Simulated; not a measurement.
# SrF6Cr, r2SCAN: a self-consistent calculation at fixed positions

Program: an electronic-structure code (development build), plane waves with its own PAW datasets. The cell is strained, with displaced atoms. It was generated, and needn't be a real material.

## Input

Lengths are in Å, energies in eV and positions fractional. Keys for the starting density, mixing and convergence are left out.

```yaml
crystal:
  lattice:
    - [3.629609, 2.096203, 2.336884]
    - [-3.629485, 2.095453, 2.337363]
    - [-0.000587, -4.193187, 2.338497]
  atoms:
    - { symbol: Sr, position: [0.499318, 0.492356, 0.520462] }
    - { symbol: F, position: [0.29017, 0.879163, 0.279744] }
    - { symbol: F, position: [0.232947, 0.234981, 0.87817] }
    - { symbol: F, position: [0.874783, 0.283905, 0.267526] }
    - { symbol: F, position: [0.713244, 0.14182, 0.745983] }
    - { symbol: F, position: [0.127494, 0.722868, 0.75825] }
    - { symbol: F, position: [0.724796, 0.741434, 0.127047] }
    - { symbol: Cr, position: [0.041655, 0.969187, 0.012399] }
kpoints:
  mp_grid: { grid: [4, 4, 4], shift: [0.5, 0.5, 0.5] }
magnetization:
  spin_polarized: true
scf:
  occupations: { method: gaussian, width: 0.0128 }
hamiltonian:
  pseudopotentials: { kind: paw }
  xc: r2scan
basis:
  ecutwfc: 500
```

## Result

- Free energy: -11803.6184 eV per cell, -1475.4523 eV per atom (its zero depends on the PAW datasets)
- Energy extrapolated to zero smearing: -11803.6184 eV per cell
- Valence electrons: 66
- k-points at the start of the run: 32
- Spin: collinear
- Total spin moment of the cell: about 2.0 μB

Electrons near each atom are the smooth valence density's integral over a sphere (radii in Å: Sr 1.40, F 0.96, Cr 1.40). The spheres may overlap, only waves up to 11 Å⁻¹ are summed, and the values aren't ionic charges. The spin moments are the program's own, from other spheres that don't overlap.

| Atom | Electrons | Spin moment, μB |
|---|---|---|
| Sr 1 | 7.93 | 0.00 |
| F 2 | 6.75 | 0.03 |
| F 3 | 6.76 | -0.01 |
| F 4 | 6.69 | -0.01 |
| F 5 | 6.70 | -0.02 |
| F 6 | 6.79 | 0.04 |
| F 7 | 6.70 | -0.03 |
| Cr 8 | 15.01 | 1.57 |

Long-wave Fourier components of the smooth valence density, as its integral over the cell times exp(-iG·r), in electrons:

| h k l | d, Å | Re | Im |
|---|---|---|---|
| 0 0 1 | 4.683 | 11.8 | -0.05 |
| 0 1 0 | 4.681 | 10.8 | 1.17 |
| 1 0 0 | 4.681 | 9.69 | -2.74 |
| 1 0 -1 | 3.631 | 9.95 | -2.08 |
| 0 1 -1 | 3.630 | 9.12 | 3.48 |
| 1 -1 0 | 3.630 | 5.93 | -4.61 |
| 0 1 1 | 3.063 | 18.2 | 1.29 |
| 1 0 1 | 3.062 | 18.2 | -2.58 |
| 1 1 0 | 3.062 | 15.5 | -3.32 |
| 1 -1 -1 | 2.869 | 11.5 | -2.81 |
| 1 1 -1 | 2.869 | 14.0 | -1.96 |
| 1 -1 1 | 2.869 | 13.2 | -3.81 |
| 0 0 2 | 2.341 | -7.38 | 0.96 |
| 0 2 0 | 2.340 | -8.20 | 2.27 |

This state isn't known to be the ground state.
